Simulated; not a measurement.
# CoBi2Te4, a composed functional: a self-consistent calculation at fixed positions

Program: an electronic-structure code (development build), plane waves with its own PAW datasets. The cell is a known structure type with other elements put in, then strained and with its atoms displaced. It was generated, and needn't be a real material.

## Input

Lengths are in Å, energies in eV and positions fractional. Keys for the starting density, mixing and convergence are left out.

```yaml
crystal:
  lattice:
    - [2.077741, 3.782561, 0.03571]
    - [-2.023161, 3.751049, 0.1207]
    - [-0.285628, -2.227047, 13.104503]
  atoms:
    - { symbol: Co, position: [0.935742, 0.983535, 0.979678] }
    - { symbol: Bi, position: [0.489609, 0.364991, 0.267433] }
    - { symbol: Bi, position: [0.599324, 0.621221, 0.741753] }
    - { symbol: Te, position: [0.183845, 0.14381, 0.387984] }
    - { symbol: Te, position: [0.861308, 0.935639, 0.632464] }
    - { symbol: Te, position: [0.262422, 0.322916, 0.896423] }
    - { symbol: Te, position: [0.742156, 0.732497, 0.135371] }
kpoints:
  mp_grid: { grid: [5, 5, 2], shift: [0.5, 0.5, 0.5] }
magnetization:
  spin_polarized: false
scf:
  occupations: { method: fermi_dirac }
  lower_state_search: "off"
hamiltonian:
  pseudopotentials: { kind: paw }
  xc: { exchange: r2scan, correlation: pbesol }
basis:
  ecutwfc: 500
```

## Result

- Free energy: -58003.2071 eV per cell, -8286.1724 eV per atom (its zero depends on the PAW datasets)
- Energy extrapolated to zero smearing: -58003.1338 eV per cell
- Valence electrons: 111
- k-points at the start of the run: 25
- Spin: not polarised

Electrons near each atom are the smooth valence density's integral over a sphere (radii in Å: Co 1.39, Bi 1.40, Te 1.40). The spheres may overlap, only waves up to 11 Å⁻¹ are summed, and the values aren't ionic charges.

| Atom | Electrons |
|---|---|
| Co 1 | 16.26 |
| Bi 2 | 12.86 |
| Bi 3 | 12.83 |
| Te 4 | 14.21 |
| Te 5 | 14.22 |
| Te 6 | 14.22 |
| Te 7 | 14.17 |

Long-wave Fourier components of the smooth valence density, as its integral over the cell times exp(-iG·r), in electrons:

| h k l | d, Å | Re | Im |
|---|---|---|---|
| 0 0 1 | 13.139 | 14.5 | 1.32 |
| 0 0 2 | 6.570 | -6.88 | 5.00 |
| 0 0 3 | 4.380 | 19.8 | 6.35 |
| 1 1 -1 | 3.732 | 1.21 | 4.33 |
| 1 1 0 | 3.727 | -2.77 | 9.62 |
| 1 0 0 | 3.603 | 5.69 | 8.54 |
| 0 1 0 | 3.579 | 11.3 | -2.23 |
| 1 0 -1 | 3.575 | 9.37 | 0.16 |
| 0 1 -1 | 3.483 | 6.21 | 2.59 |
| 1 1 -2 | 3.467 | -6.24 | 9.74 |
| 1 1 1 | 3.455 | -4.37 | 15.2 |
| 0 1 1 | 3.423 | -9.47 | 6.85 |
| 1 0 1 | 3.384 | 0.38 | 10.8 |
| 1 0 -2 | 3.313 | -9.16 | -4.91 |

This state isn't known to be the ground state.
